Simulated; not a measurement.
# NAsCH6, PBE: a self-consistent calculation at fixed positions

Program: an electronic-structure code (development build), plane waves with its own PAW datasets. The system is an isolated atom, molecule or cluster in a periodic box.

## Input

Lengths are in Å, energies in eV and positions fractional. Keys for the starting density, mixing and convergence are left out.

```yaml
crystal:
  lattice:
    - [11.550813, 0.0, 0.0]
    - [0.0, 12.992399, 0.0]
    - [0.0, 0.0, 12.552198]
  atoms:
    - { symbol: "N", position: [0.455750162, 0.520389963, 0.435989097] }
    - { symbol: As, position: [0.473652492, 0.639065477, 0.528731268] }
    - { symbol: C, position: [0.506819808, 0.432783711, 0.49855065] }
    - { symbol: H, position: [0.500526704, 0.544426632, 0.373592344] }
    - { symbol: H, position: [0.594019449, 0.610726574, 0.580362989] }
    - { symbol: H, position: [0.405980551, 0.600226226, 0.626407656] }
    - { symbol: H, position: [0.461626444, 0.425463374, 0.589220083] }
    - { symbol: H, position: [0.49341778, 0.360934523, 0.453212014] }
    - { symbol: H, position: [0.588039877, 0.446272792, 0.511492638] }
kpoints:
  mp_grid: { grid: [1, 1, 1], shift: [0.0, 0.0, 0.0] }
magnetization:
  spin_polarized: false
scf:
  occupations: { method: fermi_dirac }
  lower_state_search: "off"
hamiltonian:
  pseudopotentials: { kind: paw }
  xc: pbe
basis:
  ecutwfc: 420
```

## Result

- Free energy: -5585.4799 eV per cell, -620.6089 eV per atom (its zero depends on the PAW datasets)
- Energy extrapolated to zero smearing: -5585.4799 eV per cell
- Valence electrons: 30
- k-points at the start of the run: 1
- Spin: not polarised

Electrons near each atom are the smooth valence density's integral over a sphere (radii in Å: N 1.02, As 1.40, C 1.06, H 0.66). The spheres may overlap, only waves up to 11 Å⁻¹ are summed, and the values aren't ionic charges.

| Atom | Electrons |
|---|---|
| N 1 | 5.25 |
| As 2 | 14.41 |
| C 3 | 4.60 |
| H 4 | 1.02 |
| H 5 | 0.68 |
| H 6 | 0.69 |
| H 7 | 0.71 |
| H 8 | 0.86 |
| H 9 | 1.06 |

Long-wave Fourier components of the smooth valence density, as its integral over the cell times exp(-iG·r), in electrons:

| h k l | d, Å | Re | Im |
|---|---|---|---|
| 0 1 0 | 12.992 | -22.6 | 10.2 |
| 0 0 1 | 12.552 | -27.7 | 1.43 |
| 1 0 0 | 11.551 | -28.1 | -3.43 |
| 0 1 1 | 9.027 | 18.6 | -9.84 |
| 0 1 -1 | 9.027 | 23.0 | -9.17 |
| 1 1 0 | 8.633 | 23.2 | -7.06 |
| 1 -1 0 | 8.633 | 19.1 | 12.1 |
| 1 0 1 | 8.500 | 26.0 | 1.83 |
| 1 0 -1 | 8.500 | 26.0 | 4.29 |
| 1 1 1 | 7.113 | -19.2 | 7.23 |
| 1 1 -1 | 7.113 | -23.5 | 6.27 |
| 1 -1 1 | 7.113 | -19.4 | -11.2 |
| 1 -1 -1 | 7.113 | -15.7 | -11.1 |
| 0 2 0 | 6.496 | 6.71 | -11.8 |

This state isn't known to be the ground state.
